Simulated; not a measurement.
# Ag4Rb4, r2SCANh: a self-consistent calculation at fixed positions

Program: an electronic-structure code (development build), plane waves with its own PAW datasets. The cell is a known structure type with other elements put in, at an estimated volume. It was generated, and needn't be a real material.

## Input

Lengths are in Å, energies in eV and positions fractional. Keys for the starting density, mixing and convergence are left out.

```yaml
crystal:
  lattice:
    - [6.701681, 0.0, 0.0]
    - [-0.334626, 6.866416, 0.0]
    - [-1.47679, -2.062938, 6.716447]
  atoms:
    - { symbol: Ag, position: [0.198, 0.101, 0.286] }
    - { symbol: Ag, position: [0.802, 0.899, 0.714] }
    - { symbol: Rb, position: [0.675, 0.794, 0.166] }
    - { symbol: Rb, position: [0.325, 0.206, 0.834] }
    - { symbol: Ag, position: [0.877, 0.303, 0.049] }
    - { symbol: Ag, position: [0.123, 0.697, 0.951] }
    - { symbol: Rb, position: [0.281, 0.653, 0.489] }
    - { symbol: Rb, position: [0.719, 0.347, 0.511] }
kpoints:
  mp_grid: { grid: [2, 2, 2], shift: [0, 0, 0] }
magnetization:
  spin_polarized: false
scf:
  occupations: { method: fermi_dirac }
hamiltonian:
  pseudopotentials: { kind: paw }
  xc: r2scanh
basis:
  ecutwfc: 500
```

## Result

The hybrid ran on the mesh above. Its free energy and density were then corrected to a 3×3×3 mesh, by adding the change that an r2SCAN run showed between the two meshes.

- Free energy: -43525.2380 eV per cell, -5440.6547 eV per atom (its zero depends on the PAW datasets)
- Valence electrons: 112
- k-points at the start of the run: 8
- Spin: not polarised

Electrons near each atom are the smooth valence density's integral over a sphere (radii in Å: Ag 1.40, Rb 1.40). The spheres may overlap, only waves up to 11 Å⁻¹ are summed, and the values aren't ionic charges.

| Atom | Electrons |
|---|---|
| Ag 1 | 17.98 |
| Ag 2 | 17.98 |
| Rb 3 | 7.46 |
| Rb 4 | 7.46 |
| Ag 5 | 17.96 |
| Ag 6 | 17.96 |
| Rb 7 | 7.46 |
| Rb 8 | 7.46 |

Long-wave Fourier components of the smooth valence density, as its integral over the cell times exp(-iG·r), in electrons:

| h k l | d, Å | Re | Im |
|---|---|---|---|
| 0 0 1 | 6.716 | 18.1 | 0.00 |
| 0 1 0 | 6.564 | 12.3 | 0.00 |
| 1 0 0 | 6.517 | 26.6 | 0.00 |
| 0 1 -1 | 5.585 | 9.99 | 0.00 |
| 1 0 -1 | 5.324 | 34.1 | 0.00 |
| 1 -1 0 | 4.909 | -2.01 | 0.00 |
| 1 1 -1 | 4.453 | 37.5 | 0.00 |
| 1 1 0 | 4.385 | 2.83 | 0.00 |
| 1 0 1 | 4.220 | 4.55 | 0.00 |
| 0 1 1 | 4.128 | -23.3 | 0.00 |
| 1 -1 1 | 4.056 | -25.2 | 0.00 |
| 1 -1 -1 | 3.876 | -13.7 | 0.00 |
| 0 1 -2 | 3.425 | -33.3 | 0.00 |
| 0 2 -1 | 3.364 | -6.47 | 0.00 |

This state isn't known to be the ground state.
